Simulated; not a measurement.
# F6CdTi, a composed functional: a self-consistent calculation at fixed positions

Program: an electronic-structure code (development build), plane waves with its own PAW datasets. The cell is strained, with displaced atoms. It was generated, and needn't be a real material.

## Input

Lengths are in Å, energies in eV and positions fractional. Keys for the starting density, mixing and convergence are left out.

```yaml
crystal:
  lattice:
    - [5.369456, 0.016886, 0.078631]
    - [-2.670104, 4.843836, -0.011399]
    - [-2.610464, 1.63743, 4.718793]
  atoms:
    - { symbol: F, position: [0.384399, 0.964323, 0.208446] }
    - { symbol: F, position: [0.032702, 0.216214, 0.211674] }
    - { symbol: F, position: [0.79141, 0.608656, 0.219627] }
    - { symbol: F, position: [0.616491, 0.029255, 0.799336] }
    - { symbol: F, position: [0.968045, 0.794117, 0.791733] }
    - { symbol: F, position: [0.217554, 0.38747, 0.781188] }
    - { symbol: Cd, position: [0.986183, 0.990668, 0.006308] }
    - { symbol: Ti, position: [0.497083, 0.498613, 0.497762] }
kpoints:
  mp_grid: { grid: [4, 4, 4], shift: [0.0, 0.0, 0.5] }
magnetization:
  spin_polarized: false
scf:
  occupations: { method: fermi_dirac }
  lower_state_search: "off"
hamiltonian:
  pseudopotentials: { kind: paw }
  xc: { exchange: r2scan, correlation: pbe }
basis:
  ecutwfc: 500
```

## Result

- Free energy: -15626.7814 eV per cell, -1953.3477 eV per atom (its zero depends on the PAW datasets)
- Energy extrapolated to zero smearing: -15626.6995 eV per cell
- Valence electrons: 74
- k-points at the start of the run: 32
- Spin: not polarised

Electrons near each atom are the smooth valence density's integral over a sphere (radii in Å: F 0.96, Cd 1.40, Ti 1.40). The spheres may overlap, only waves up to 11 Å⁻¹ are summed, and the values aren't ionic charges.

| Atom | Electrons |
|---|---|
| F 1 | 6.70 |
| F 2 | 6.71 |
| F 3 | 6.75 |
| F 4 | 6.75 |
| F 5 | 6.72 |
| F 6 | 6.69 |
| Cd 7 | 19.96 |
| Ti 8 | 9.81 |

Long-wave Fourier components of the smooth valence density, as the integral over the cell of the density times exp(-iG·r), in electrons:

| h k l | d, Å | Re | Im |
|---|---|---|---|
| 0 0 1 | 4.747 | 16.8 | -0.90 |
| 0 1 0 | 4.577 | 13.3 | 0.91 |
| 1 0 0 | 4.513 | 13.4 | 1.14 |
| 1 -1 -1 | 4.425 | 12.9 | 0.25 |
| 0 1 1 | 4.031 | 24.6 | 0.99 |
| 1 -1 0 | 3.950 | 23.7 | 0.70 |
| 1 0 -1 | 3.872 | 22.7 | 2.41 |
| 1 0 1 | 2.884 | 22.0 | 0.75 |
| 0 1 -1 | 2.855 | 22.9 | 0.91 |
| 1 -1 -2 | 2.808 | 20.5 | 1.13 |
| 1 1 0 | 2.778 | 4.96 | 2.04 |
| 1 -2 -1 | 2.763 | 5.19 | -0.30 |
| 2 -1 -1 | 2.684 | 3.42 | 1.81 |
| 0 1 2 | 2.469 | 1.24 | 0.15 |

This state isn't known to be the ground state.
